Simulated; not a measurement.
# Ru4F12, PBE: a self-consistent calculation at fixed positions

Program: an electronic-structure code (development build), plane waves with its own PAW datasets. The cell is strained, with displaced atoms. It was generated, and needn't be a real material.

## Input

Lengths are in Å, energies in eV and positions fractional. Keys for the starting density, mixing and convergence are left out.

```yaml
crystal:
  lattice:
    - [2.298155, -4.478784, -0.0182]
    - [5.461429, 2.826973, -4.131882]
    - [3.168904, 1.667019, 4.167855]
  atoms:
    - { symbol: Ru, position: [0.036779, 0.03871, 0.987852] }
    - { symbol: Ru, position: [0.485792, 0.504431, 0.492302] }
    - { symbol: Ru, position: [0.514172, 0.020237, 0.455055] }
    - { symbol: Ru, position: [0.007523, 0.510489, 0.005217] }
    - { symbol: F, position: [0.602932, 0.24846, 0.503386] }
    - { symbol: F, position: [0.153736, 0.750826, 0.990975] }
    - { symbol: F, position: [0.222786, 0.063747, 0.655924] }
    - { symbol: F, position: [0.682694, 0.580519, 0.173486] }
    - { symbol: F, position: [0.137981, 0.417659, 0.31935] }
    - { symbol: F, position: [0.714077, 0.914129, 0.77267] }
    - { symbol: F, position: [0.859688, 0.2725, 0.001953] }
    - { symbol: F, position: [0.304562, 0.747146, 0.497111] }
    - { symbol: F, position: [0.300303, 0.405651, 0.806973] }
    - { symbol: F, position: [0.828885, 0.932259, 0.372004] }
    - { symbol: F, position: [0.324049, 0.03277, 0.167386] }
    - { symbol: F, position: [0.803424, 0.589051, 0.671068] }
kpoints:
  mp_grid: { grid: [4, 3, 4], shift: [0.0, 0.0, 0.5] }
magnetization:
  spin_polarized: false
scf:
  occupations: { method: fermi_dirac }
  lower_state_search: "off"
hamiltonian:
  pseudopotentials: { kind: paw }
  xc: pbe
basis:
  ecutwfc: 420
```

## Result

- Free energy: -33202.2727 eV per cell, -2075.1420 eV per atom (its zero depends on the PAW datasets)
- Energy extrapolated to zero smearing: -33201.9999 eV per cell
- Valence electrons: 148
- k-points at the start of the run: 24
- Spin: not polarised

Electrons near each atom are the smooth valence density's integral over a sphere (radii in Å: Ru 1.40, F 0.96). The spheres may overlap, only waves up to 11 Å⁻¹ are summed, and the values aren't ionic charges.

| Atom | Electrons |
|---|---|
| Ru 1 | 15.44 |
| Ru 2 | 15.20 |
| Ru 3 | 16.23 |
| Ru 4 | 15.59 |
| F 5 | 6.83 |
| F 6 | 6.71 |
| F 7 | 6.76 |
| F 8 | 6.71 |
| F 9 | 6.73 |
| F 10 | 6.66 |
| F 11 | 6.76 |
| F 12 | 6.66 |
| F 13 | 6.70 |
| F 14 | 6.75 |
| F 15 | 6.94 |
| F 16 | 6.68 |

Long-wave Fourier components of the smooth valence density, as its integral over the cell times exp(-iG·r), in electrons:

| h k l | d, Å | Re | Im |
|---|---|---|---|
| 0 1 0 | 7.357 | 0.12 | -1.70 |
| 0 0 1 | 5.456 | -4.04 | -1.62 |
| 1 0 0 | 5.034 | 1.72 | -5.28 |
| 0 1 1 | 4.653 | -4.03 | -2.13 |
| 1 1 0 | 4.155 | -4.03 | -1.05 |
| 0 1 -1 | 4.154 | -2.86 | -1.19 |
| 1 -1 0 | 4.154 | -1.20 | -3.51 |
| 1 0 -1 | 3.717 | 48.9 | -6.24 |
| 1 0 1 | 3.683 | 48.6 | -1.09 |
| 0 2 0 | 3.679 | 46.0 | -5.27 |
| 1 -1 -1 | 3.430 | -3.14 | -8.39 |
| 1 1 1 | 3.404 | -4.03 | -11.3 |
| 0 2 1 | 3.232 | -3.63 | -7.63 |
| 1 1 -1 | 3.216 | 3.51 | -13.2 |

This state isn't known to be the ground state.
